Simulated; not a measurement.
# Pd6La2, PBE: a self-consistent calculation at fixed positions

Program: an electronic-structure code (development build), plane waves with its own PAW datasets. The cell is disordered. It was generated, and needn't be a real material.

## Input

Lengths are in Å, energies in eV and positions fractional. Keys for the starting density, mixing and convergence are left out.

```yaml
crystal:
  lattice:
    - [5.813633, -0.373584, -0.112108]
    - [0.255069, 5.794772, -0.208646]
    - [-0.696576, 0.333265, 4.700161]
  atoms:
    - { symbol: Pd, position: [0.967979, 0.381272, 0.245939] }
    - { symbol: Pd, position: [0.708423, 0.716193, 0.083656] }
    - { symbol: Pd, position: [0.406895, 0.470034, 0.330789] }
    - { symbol: Pd, position: [0.935488, 0.980876, 0.438324] }
    - { symbol: Pd, position: [0.634347, 0.165871, 0.969569] }
    - { symbol: Pd, position: [0.171677, 0.105723, 0.898175] }
    - { symbol: La, position: [0.14684, 0.596467, 0.777093] }
    - { symbol: La, position: [0.439297, 0.960712, 0.436876] }
kpoints:
  mp_grid: { grid: [3, 3, 4], shift: [0.0, 0.5, 0.0] }
magnetization:
  spin_polarized: false
scf:
  occupations: { method: fermi_dirac }
  lower_state_search: "off"
hamiltonian:
  pseudopotentials: { kind: paw }
  xc: pbe
basis:
  ecutwfc: 420
```

## Result

- Free energy: -54339.8254 eV per cell, -6792.4782 eV per atom (its zero depends on the PAW datasets)
- Energy extrapolated to zero smearing: -54339.7677 eV per cell
- Valence electrons: 130
- k-points at the start of the run: 19
- Spin: not polarised

Electrons near each atom are the smooth valence density's integral over a sphere (radii in Å: Pd 1.40, La 1.40). The spheres may overlap, only waves up to 11 Å⁻¹ are summed, and the values aren't ionic charges.

| Atom | Electrons |
|---|---|
| Pd 1 | 17.57 |
| Pd 2 | 17.40 |
| Pd 3 | 17.38 |
| Pd 4 | 17.54 |
| Pd 5 | 17.36 |
| Pd 6 | 17.42 |
| La 7 | 8.37 |
| La 8 | 8.42 |

Long-wave Fourier components of the smooth valence density, as its integral over the cell times exp(-iG·r), in electrons:

| h k l | d, Å | Re | Im |
|---|---|---|---|
| 0 1 0 | 5.801 | 6.89 | -13.3 |
| 1 0 0 | 5.742 | 7.12 | 4.46 |
| 0 0 1 | 4.693 | 13.6 | -25.2 |
| 1 -1 0 | 4.112 | 15.9 | 10.1 |
| 1 1 0 | 4.051 | -1.78 | 1.09 |
| 1 0 -1 | 3.978 | -21.2 | 10.7 |
| 0 1 1 | 3.694 | 1.47 | 11.1 |
| 0 1 -1 | 3.605 | 0.39 | -26.5 |
| 1 0 1 | 3.366 | 5.26 | 11.4 |
| 1 -1 -1 | 3.330 | -19.8 | -2.29 |
| 1 1 -1 | 3.233 | -15.1 | -11.7 |
| 1 1 1 | 2.923 | -20.1 | -8.03 |
| 0 2 0 | 2.901 | 14.1 | -9.11 |
| 1 -1 1 | 2.900 | 7.65 | -16.8 |

This state isn't known to be the ground state.
